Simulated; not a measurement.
# Y2S2, Hartree-Fock: a self-consistent calculation at fixed positions

Program: an electronic-structure code (development build), plane waves with its own PAW datasets. The cell is a known structure type with other elements put in, at an estimated volume. It was generated, and needn't be a real material.

## Input

Lengths are in Å, energies in eV and positions fractional. Keys for the starting density, mixing and convergence are left out.

```yaml
crystal:
  lattice:
    - [4.273845, 0.0, 0.0]
    - [2.136923, -5.914144, 0.0]
    - [0.0, 0.0, -4.303725]
  atoms:
    - { symbol: "Y", position: [0.12, 0.76, 0.75] }
    - { symbol: "Y", position: [0.88, 0.24, 0.25] }
    - { symbol: S, position: [0.349, 0.302, 0.75] }
    - { symbol: S, position: [0.651, 0.698, 0.25] }
kpoints:
  mp_grid: { grid: [3, 2, 3], shift: [0, 0, 0] }
magnetization:
  spin_polarized: false
scf:
  occupations: { method: fermi_dirac }
hamiltonian:
  pseudopotentials: { kind: paw }
  xc: hf
basis:
  ecutwfc: 420
```

## Result

The hybrid ran on the mesh above. Its free energy and density were then corrected to a 5×3×4 mesh, by adding the change that a PBE run showed between the two meshes.

- Free energy: -9392.0252 eV per cell, -2348.0063 eV per atom (its zero depends on the PAW datasets)
- Valence electrons: 34
- k-points at the start of the run: 8
- Spin: not polarised

Electrons near each atom are the smooth valence density's integral over a sphere (radii in Å: Y 1.40, S 1.32). The spheres may overlap, only waves up to 11 Å⁻¹ are summed, and the values aren't ionic charges.

| Atom | Electrons |
|---|---|
| Y 1 | 8.54 |
| Y 2 | 8.54 |
| S 3 | 5.43 |
| S 4 | 5.43 |

Long-wave Fourier components of the smooth valence density, as its integral over the cell times exp(-iG·r), in electrons:

| h k l | d, Å | Re | Im |
|---|---|---|---|
| 0 1 0 | 5.914 | -2.03 | 0.00 |
| 1 0 0 | 4.019 | 5.44 | 0.00 |
| 1 1 0 | 4.019 | 5.45 | 0.00 |
| 0 1 1 | 3.480 | -5.29 | 0.00 |
| 0 1 -1 | 3.480 | 5.29 | 0.00 |
| 0 2 0 | 2.957 | -13.8 | 0.00 |
| 1 1 1 | 2.938 | -11.1 | 0.00 |
| 1 1 -1 | 2.938 | 11.1 | 0.00 |
| 1 0 1 | 2.938 | 11.1 | 0.00 |
| 1 0 -1 | 2.938 | -11.1 | 0.00 |
| 1 2 0 | 2.898 | -1.21 | 0.00 |
| 1 -1 0 | 2.898 | -1.22 | 0.00 |
| 0 2 1 | 2.437 | -2.86 | 0.00 |
| 0 2 -1 | 2.437 | 2.86 | 0.00 |

This state isn't known to be the ground state.
